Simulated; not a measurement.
# K2ScF6Na, a composed functional: a self-consistent calculation at fixed positions

Program: an electronic-structure code (development build), plane waves with its own PAW datasets. The cell matches entry 4344485 of the Crystallography Open Database, at 1.012 times its volume per atom.

## Input

Lengths are in Å, energies in eV and positions fractional. Keys for the starting density, mixing and convergence are left out.

```yaml
crystal:
  lattice:
    - [0.0, 4.252196, 4.252196]
    - [4.252196, 0.0, 4.252196]
    - [4.252196, 4.252196, 0.0]
  atoms:
    - { symbol: K, position: [0.25, 0.25, 0.25] }
    - { symbol: K, position: [0.75, 0.75, 0.75] }
    - { symbol: Sc, position: [0.0, 0.0, 0.0] }
    - { symbol: F, position: [0.7658, 0.2342, 0.2342] }
    - { symbol: F, position: [0.2342, 0.7658, 0.2342] }
    - { symbol: F, position: [0.2342, 0.7658, 0.7658] }
    - { symbol: F, position: [0.7658, 0.2342, 0.7658] }
    - { symbol: F, position: [0.2342, 0.2342, 0.7658] }
    - { symbol: F, position: [0.7658, 0.7658, 0.2342] }
    - { symbol: Na, position: [0.5, 0.5, 0.5] }
kpoints:
  mp_grid: { grid: [2, 2, 2], shift: [0, 0, 0] }
magnetization:
  spin_polarized: false
scf:
  occupations: { method: fermi_dirac }
hamiltonian:
  pseudopotentials: { kind: paw }
  xc:
    exchange: pbe
    correlation: pbe
    exx: { coeff: 0.15, omega: 0.174 }
basis:
  ecutwfc: 420
```

## Result

The hybrid ran on the mesh above. Its free energy and density were then corrected to a 4×4×4 mesh, by adding the change that a PBE run showed between the two meshes.

- Free energy: -11565.2262 eV per cell, -1156.5226 eV per atom (its zero depends on the PAW datasets)
- Valence electrons: 80
- k-points at the start of the run: 3
- Spin: not polarised

Electrons near each atom are the smooth valence density's integral over a sphere (radii in Å: K 1.40, Sc 1.40, F 0.96, Na 1.40). The spheres may overlap, only waves up to 11 Å⁻¹ are summed, and the values aren't ionic charges.

| Atom | Electrons |
|---|---|
| K 1 | 7.80 |
| K 2 | 7.80 |
| Sc 3 | 10.38 |
| F 4 | 6.76 |
| F 5 | 6.76 |
| F 6 | 6.76 |
| F 7 | 6.76 |
| F 8 | 6.76 |
| F 9 | 6.76 |
| Na 10 | 8.49 |

Long-wave Fourier components of the smooth valence density, as its integral over the cell times exp(-iG·r), in electrons:

| h k l | d, Å | Re | Im |
|---|---|---|---|
| 0 0 1 | 4.910 | 4.49 | 0.00 |
| 0 1 0 | 4.910 | 4.49 | 0.00 |
| 1 0 0 | 4.910 | 4.49 | 0.00 |
| 1 1 1 | 4.910 | 4.49 | 0.00 |
| 0 1 1 | 4.252 | 15.4 | 0.00 |
| 1 0 1 | 4.252 | 15.4 | 0.00 |
| 1 1 0 | 4.252 | 15.4 | 0.00 |
| 0 1 -1 | 3.007 | 12.4 | 0.00 |
| 1 0 -1 | 3.007 | 12.4 | 0.00 |
| 1 1 2 | 3.007 | 12.4 | 0.00 |
| 1 2 1 | 3.007 | 12.4 | 0.00 |
| 1 -1 0 | 3.007 | 12.4 | 0.00 |
| 2 1 1 | 3.007 | 12.4 | 0.00 |
| 0 1 2 | 2.564 | -1.75 | 0.00 |

This state isn't known to be the ground state.
